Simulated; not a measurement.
# Sn2Cl8, B3LYP: a self-consistent calculation at fixed positions

Program: an electronic-structure code (development build), plane waves with its own PAW datasets. The cell is a known structure type with other elements put in, at an estimated volume. It was generated, and needn't be a real material.

## Input

Lengths are in Å, energies in eV and positions fractional. Keys for the starting density, mixing and convergence are left out.

```yaml
crystal:
  lattice:
    - [0.0, 5.314437, 0.0]
    - [2.643771, -2.657219, 5.336889]
    - [7.810567, 2.657219, -5.336889]
  atoms:
    - { symbol: Sn, position: [0.25755, 0.75, 0.75] }
    - { symbol: Sn, position: [0.74245, 0.25, 0.25] }
    - { symbol: Cl, position: [0.8758, 0.4295, 0.6879] }
    - { symbol: Cl, position: [0.1342, 0.0705, 0.8121] }
    - { symbol: Cl, position: [0.1242, 0.5705, 0.3121] }
    - { symbol: Cl, position: [0.8658, 0.9295, 0.1879] }
    - { symbol: Cl, position: [0.38, 0.6854, 0.9438] }
    - { symbol: Cl, position: [0.6384, 0.8146, 0.5562] }
    - { symbol: Cl, position: [0.62, 0.3146, 0.0562] }
    - { symbol: Cl, position: [0.3616, 0.1854, 0.4438] }
kpoints:
  mp_grid: { grid: [3, 2, 1], shift: [0, 0, 0] }
magnetization:
  spin_polarized: false
scf:
  occupations: { method: fermi_dirac }
hamiltonian:
  pseudopotentials: { kind: paw }
  xc: b3lyp
basis:
  ecutwfc: 420
```

## Result

The hybrid ran on the mesh above. Its free energy and density were then corrected to a 4×3×2 mesh, by adding the change that a BLYP run showed between the two meshes.

- Free energy: -20765.7742 eV per cell, -2076.5774 eV per atom (its zero depends on the PAW datasets)
- Valence electrons: 84
- k-points at the start of the run: 4
- Spin: not polarised

Electrons near each atom are the smooth valence density's integral over a sphere (radii in Å: Sn 1.40, Cl 1.28). The spheres may overlap, only waves up to 11 Å⁻¹ are summed, and the values aren't ionic charges.

| Atom | Electrons |
|---|---|
| Sn 1 | 12.27 |
| Sn 2 | 12.27 |
| Cl 3 | 6.20 |
| Cl 4 | 6.20 |
| Cl 5 | 6.20 |
| Cl 6 | 6.20 |
| Cl 7 | 6.20 |
| Cl 8 | 6.19 |
| Cl 9 | 6.20 |
| Cl 10 | 6.19 |

Long-wave Fourier components of the smooth valence density, as the integral over the cell of the density times exp(-iG·r), in electrons:

| h k l | d, Å | Re | Im |
|---|---|---|---|
| 0 1 -1 | 5.337 | 20.0 | 0.00 |
| 1 0 0 | 4.757 | -0.99 | 0.00 |
| 1 -1 1 | 4.757 | -0.99 | 0.00 |
| 0 1 1 | 4.705 | -20.0 | 0.00 |
| 0 0 2 | 4.684 | -20.0 | 0.00 |
| 1 0 1 | 4.627 | 20.0 | 0.00 |
| 1 -1 0 | 4.627 | -20.0 | 0.00 |
| 1 0 -1 | 3.939 | -20.2 | 0.00 |
| 1 -1 2 | 3.939 | 20.2 | 0.00 |
| 1 0 2 | 3.727 | 0.31 | 0.00 |
| 1 -1 -1 | 3.727 | 0.31 | 0.00 |
| 1 1 0 | 3.176 | 15.8 | 0.00 |
| 1 -2 1 | 3.176 | -15.8 | 0.00 |
| 1 -2 0 | 3.061 | 29.7 | 0.00 |

This state isn't known to be the ground state.
